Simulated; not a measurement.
# PbGeS3Li2, a composed functional: a self-consistent calculation at fixed positions

Program: an electronic-structure code (development build), plane waves with its own PAW datasets. The cell is a crystal's, with a point defect. It was generated, and needn't be a real material.

## Input

Lengths are in Å, energies in eV and positions fractional. Keys for the starting density, mixing and convergence are left out.

```yaml
crystal:
  lattice:
    - [-3.228699, 3.22977, 3.840379]
    - [3.22717, -3.228783, 3.838264]
    - [3.228171, 3.228254, -3.839549]
  atoms:
    - { symbol: Pb, position: [0.989023, 0.999367, 0.992341] }
    - { symbol: Ge, position: [0.495946, 0.494317, 0.987909] }
    - { symbol: S, position: [0.460247, 0.468774, 0.604418] }
    - { symbol: S, position: [0.532002, 0.146593, 0.007761] }
    - { symbol: S, position: [0.864542, 0.869718, 0.389485] }
    - { symbol: Li, position: [0.74217, 0.242379, 0.493427] }
    - { symbol: Li, position: [0.248509, 0.742275, 0.490113] }
kpoints:
  mp_grid: { grid: [2, 2, 3], shift: [0, 0, 0] }
magnetization:
  spin_polarized: false
scf:
  occupations: { method: fermi_dirac }
hamiltonian:
  pseudopotentials: { kind: paw }
  xc:
    exchange: hjs_pbesol
    correlation: pbesol
    exx: { coeff: 0.314, omega: 0.217 }
basis:
  ecutwfc: 420
```

## Result

The hybrid ran on the mesh above. Its free energy and density were then corrected to a 4×4×4 mesh, by adding the change that a PBEsol run showed between the two meshes.

- Free energy: -19165.2472 eV per cell, -2737.8925 eV per atom (its zero depends on the PAW datasets)
- Valence electrons: 52
- k-points at the start of the run: 8
- Spin: not polarised

Electrons near each atom are the smooth valence density's integral over a sphere (radii in Å: Pb 1.40, Ge 1.40, S 1.32, Li 1.40). The spheres may overlap, only waves up to 11 Å⁻¹ are summed, and the values aren't ionic charges.

| Atom | Electrons |
|---|---|
| Pb 1 | 11.75 |
| Ge 2 | 13.32 |
| S 3 | 5.45 |
| S 4 | 5.43 |
| S 5 | 5.38 |
| Li 6 | 2.78 |
| Li 7 | 2.71 |

Long-wave Fourier components of the smooth valence density, as its integral over the cell times exp(-iG·r), in electrons:

| h k l | d, Å | Re | Im |
|---|---|---|---|
| 1 0 0 | 4.943 | -7.21 | 3.51 |
| 1 0 -1 | 4.942 | -7.29 | 4.23 |
| 0 1 -1 | 4.942 | 0.12 | -0.62 |
| 0 1 0 | 4.940 | 0.17 | -1.56 |
| 1 -1 0 | 4.566 | 22.7 | -1.73 |
| 0 0 1 | 4.565 | 14.9 | 0.78 |
| 1 1 -1 | 3.839 | 10.3 | -3.01 |
| 1 -1 1 | 3.229 | 14.6 | -0.30 |
| 1 -1 -1 | 3.228 | 14.9 | -3.01 |
| 2 0 -1 | 2.939 | 20.2 | -4.83 |
| 1 1 -2 | 2.938 | 21.1 | 4.51 |
| 1 1 0 | 2.938 | 21.4 | 7.55 |
| 0 2 -1 | 2.938 | 17.2 | -7.01 |
| 2 -1 0 | 2.704 | -0.94 | 2.75 |

This state isn't known to be the ground state.
